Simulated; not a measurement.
# Bi2InO4Lu, LDA: a self-consistent calculation at fixed positions

Program: an electronic-structure code (development build), plane waves with its own PAW datasets. The cell is a known structure type with other elements put in, at an estimated volume. It was generated, and needn't be a real material.

## Input

Lengths are in Å, energies in eV and positions fractional. Keys for the starting density, mixing and convergence are left out.

```yaml
crystal:
  lattice:
    - [3.753131, 0.0, 0.0]
    - [0.0, 3.753131, 0.0]
    - [0.0, 0.0, 9.252703]
  atoms:
    - { symbol: Bi, position: [0.5, 0.5, 0.7428] }
    - { symbol: Bi, position: [0.5, 0.5, 0.2572] }
    - { symbol: In, position: [0.0, 0.0, 0.5] }
    - { symbol: O, position: [0.5, 0.0, 0.86] }
    - { symbol: O, position: [0.0, 0.5, 0.86] }
    - { symbol: O, position: [0.5, 0.0, 0.14] }
    - { symbol: O, position: [0.0, 0.5, 0.14] }
    - { symbol: Lu, position: [0.0, 0.0, 0.0] }
kpoints:
  mp_grid: { grid: [5, 5, 2], shift: [0.5, 0.5, 0.5] }
magnetization:
  spin_polarized: false
scf:
  occupations: { method: fermi_dirac }
  lower_state_search: "off"
hamiltonian:
  pseudopotentials: { kind: paw }
  xc: lda
basis:
  ecutwfc: 420
```

## Result

- Free energy: -46345.7208 eV per cell, -5793.2151 eV per atom (its zero depends on the PAW datasets)
- Energy extrapolated to zero smearing: -46345.6479 eV per cell
- Valence electrons: 92
- k-points at the start of the run: 6
- Spin: not polarised

Electrons near each atom are the smooth valence density's integral over a sphere (radii in Å: Bi 1.40, In 1.40, O 0.95, Lu 1.40). The spheres may overlap, only waves up to 11 Å⁻¹ are summed, and the values aren't ionic charges.

| Atom | Electrons |
|---|---|
| Bi 1 | 12.96 |
| Bi 2 | 12.96 |
| In 3 | 11.39 |
| O 4 | 5.74 |
| O 5 | 5.74 |
| O 6 | 5.74 |
| O 7 | 5.74 |
| Lu 8 | 23.20 |

Long-wave Fourier components of the smooth valence density, as its integral over the cell times exp(-iG·r), in electrons:

| h k l | d, Å | Re | Im |
|---|---|---|---|
| 0 0 1 | 9.253 | 25.3 | 0.00 |
| 0 0 2 | 4.626 | 4.99 | 0.00 |
| 0 1 0 | 3.753 | 9.06 | 0.00 |
| 1 0 0 | 3.753 | 9.06 | 0.00 |
| 0 1 1 | 3.478 | 11.1 | 0.00 |
| 0 1 -1 | 3.478 | 11.1 | 0.00 |
| 1 0 1 | 3.478 | 11.1 | 0.00 |
| 1 0 -1 | 3.478 | 11.1 | 0.00 |
| 0 0 3 | 3.084 | -3.97 | 0.00 |
| 0 1 2 | 2.915 | 39.5 | 0.00 |
| 0 1 -2 | 2.915 | 39.5 | 0.00 |
| 1 0 2 | 2.915 | 39.5 | 0.00 |
| 1 0 -2 | 2.915 | 39.5 | 0.00 |
| 1 1 0 | 2.654 | 19.7 | 0.00 |

This state isn't known to be the ground state.
